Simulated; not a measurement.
# Pb3Lu, LDA: a self-consistent calculation at fixed positions

Program: an electronic-structure code (development build), plane waves with its own PAW datasets. The cell matches entry 1522521 of the Crystallography Open Database, at 1.038 times its volume per atom.

## Input

Lengths are in Å, energies in eV and positions fractional. Keys for the starting density, mixing and convergence are left out.

```yaml
crystal:
  lattice:
    - [4.846658, 0.0, 0.0]
    - [0.0, 4.846658, 0.0]
    - [0.0, 0.0, 4.846658]
  atoms:
    - { symbol: Pb, position: [0.0, 0.5, 0.5] }
    - { symbol: Pb, position: [0.5, 0.0, 0.5] }
    - { symbol: Pb, position: [0.5, 0.5, 0.0] }
    - { symbol: Lu, position: [0.0, 0.0, 0.0] }
kpoints:
  mp_grid: { grid: [4, 4, 4], shift: [0.5, 0.5, 0.5] }
magnetization:
  spin_polarized: false
scf:
  occupations: { method: fermi_dirac }
  lower_state_search: "off"
hamiltonian:
  pseudopotentials: { kind: paw }
  xc: lda
basis:
  ecutwfc: 420
```

## Result

- Free energy: -49300.9138 eV per cell, -12325.2285 eV per atom (its zero depends on the PAW datasets)
- Energy extrapolated to zero smearing: -49300.8674 eV per cell
- Valence electrons: 67
- k-points at the start of the run: 4
- Spin: not polarised

Electrons near each atom are the smooth valence density's integral over a sphere (radii in Å: Pb 1.40, Lu 1.40). The spheres may overlap, only waves up to 11 Å⁻¹ are summed, and the values aren't ionic charges.

| Atom | Electrons |
|---|---|
| Pb 1 | 12.06 |
| Pb 2 | 12.06 |
| Pb 3 | 12.06 |
| Lu 4 | 22.75 |

Long-wave Fourier components of the smooth valence density, as its integral over the cell times exp(-iG·r), in electrons:

| h k l | d, Å | Re | Im |
|---|---|---|---|
| 0 0 1 | 4.847 | 10.3 | 0.00 |
| 0 1 0 | 4.847 | 10.3 | 0.00 |
| 1 0 0 | 4.847 | 10.3 | 0.00 |
| 0 1 1 | 3.427 | 9.82 | 0.00 |
| 0 1 -1 | 3.427 | 9.82 | 0.00 |
| 1 0 1 | 3.427 | 9.82 | 0.00 |
| 1 0 -1 | 3.427 | 9.82 | 0.00 |
| 1 1 0 | 3.427 | 9.82 | 0.00 |
| 1 -1 0 | 3.427 | 9.82 | 0.00 |
| 1 1 1 | 2.798 | 37.1 | 0.00 |
| 1 1 -1 | 2.798 | 37.1 | 0.00 |
| 1 -1 1 | 2.798 | 37.1 | 0.00 |
| 1 -1 -1 | 2.798 | 37.1 | 0.00 |
| 0 0 2 | 2.423 | 32.1 | 0.00 |

This state isn't known to be the ground state.
